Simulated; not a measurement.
# In5IrEr, r2SCAN: a self-consistent calculation at fixed positions

Program: an electronic-structure code (development build), plane waves with its own PAW datasets. The cell is a known structure type with other elements put in, then strained and with its atoms displaced. It was generated, and needn't be a real material.

## Input

Lengths are in Å, energies in eV and positions fractional. Keys for the starting density, mixing and convergence are left out.

```yaml
crystal:
  lattice:
    - [4.534961, -0.004271, 0.078419]
    - [-0.004271, 4.536934, -0.126074]
    - [0.125652, -0.202011, 7.299367]
  atoms:
    - { symbol: In, position: [0.582555, 0.494087, 0.027348] }
    - { symbol: Ir, position: [0.019057, 0.984749, 0.456806], spin: 1.0 }
    - { symbol: In, position: [0.553697, 0.033676, 0.270174] }
    - { symbol: In, position: [0.948922, 0.496048, 0.288038] }
    - { symbol: In, position: [0.537016, 0.000565, 0.711187] }
    - { symbol: In, position: [0.995256, 0.489469, 0.708272] }
    - { symbol: Er, position: [0.0241, 0.002347, 0.994881], spin: 3.0 }
kpoints:
  mp_grid: { grid: [4, 4, 3], shift: [0.5, 0.0, 0.5] }
magnetization:
  spin_polarized: true
scf:
  occupations: { method: gaussian, width: 0.019 }
hamiltonian:
  pseudopotentials: { kind: paw }
  xc: r2scan
basis:
  ecutwfc: 500
```

## Result

- Free energy: -52108.4887 eV per cell, -7444.0698 eV per atom (its zero depends on the PAW datasets)
- Energy extrapolated to zero smearing: -52108.4884 eV per cell
- Valence electrons: 104
- k-points at the start of the run: 24
- Spin: collinear
- Total spin moment of the cell: about 2.8 μB

Electrons near each atom are the smooth valence density's integral over a sphere (radii in Å: In 1.40, Ir 1.40, Er 1.40). The spheres may overlap, only waves up to 11 Å⁻¹ are summed, and the values aren't ionic charges. The spin moments are the program's own, from other spheres that don't overlap.

| Atom | Electrons | Spin moment, μB |
|---|---|---|
| In 1 | 11.73 | 0.00 |
| Ir 2 | 16.12 | 0.01 |
| In 3 | 11.77 | 0.00 |
| In 4 | 11.83 | -0.01 |
| In 5 | 11.52 | 0.00 |
| In 6 | 11.53 | -0.01 |
| Er 7 | 20.01 | 2.86 |

Long-wave Fourier components of the smooth valence density, as its integral over the cell times exp(-iG·r), in electrons:

| h k l | d, Å | Re | Im |
|---|---|---|---|
| 0 0 1 | 7.288 | 6.59 | -5.83 |
| 1 0 0 | 4.533 | 22.6 | 9.67 |
| 0 1 0 | 4.532 | 21.0 | -2.35 |
| 0 1 -1 | 3.948 | -1.87 | -0.13 |
| 1 0 1 | 3.910 | -0.48 | 0.69 |
| 1 0 -1 | 3.791 | -8.20 | 2.84 |
| 0 1 1 | 3.756 | -4.15 | -2.38 |
| 0 0 2 | 3.644 | 2.86 | 1.97 |
| 1 -1 0 | 3.206 | 0.63 | -7.69 |
| 1 1 0 | 3.204 | 2.38 | -3.82 |
| 1 -1 1 | 3.006 | 13.2 | -7.20 |
| 1 1 -1 | 2.949 | 17.3 | -1.25 |
| 0 1 -2 | 2.920 | 15.1 | -4.63 |
| 1 1 1 | 2.917 | 16.8 | -10.0 |

This state isn't known to be the ground state. An open f shell has many self-consistent states, and a run often ends in a higher one.
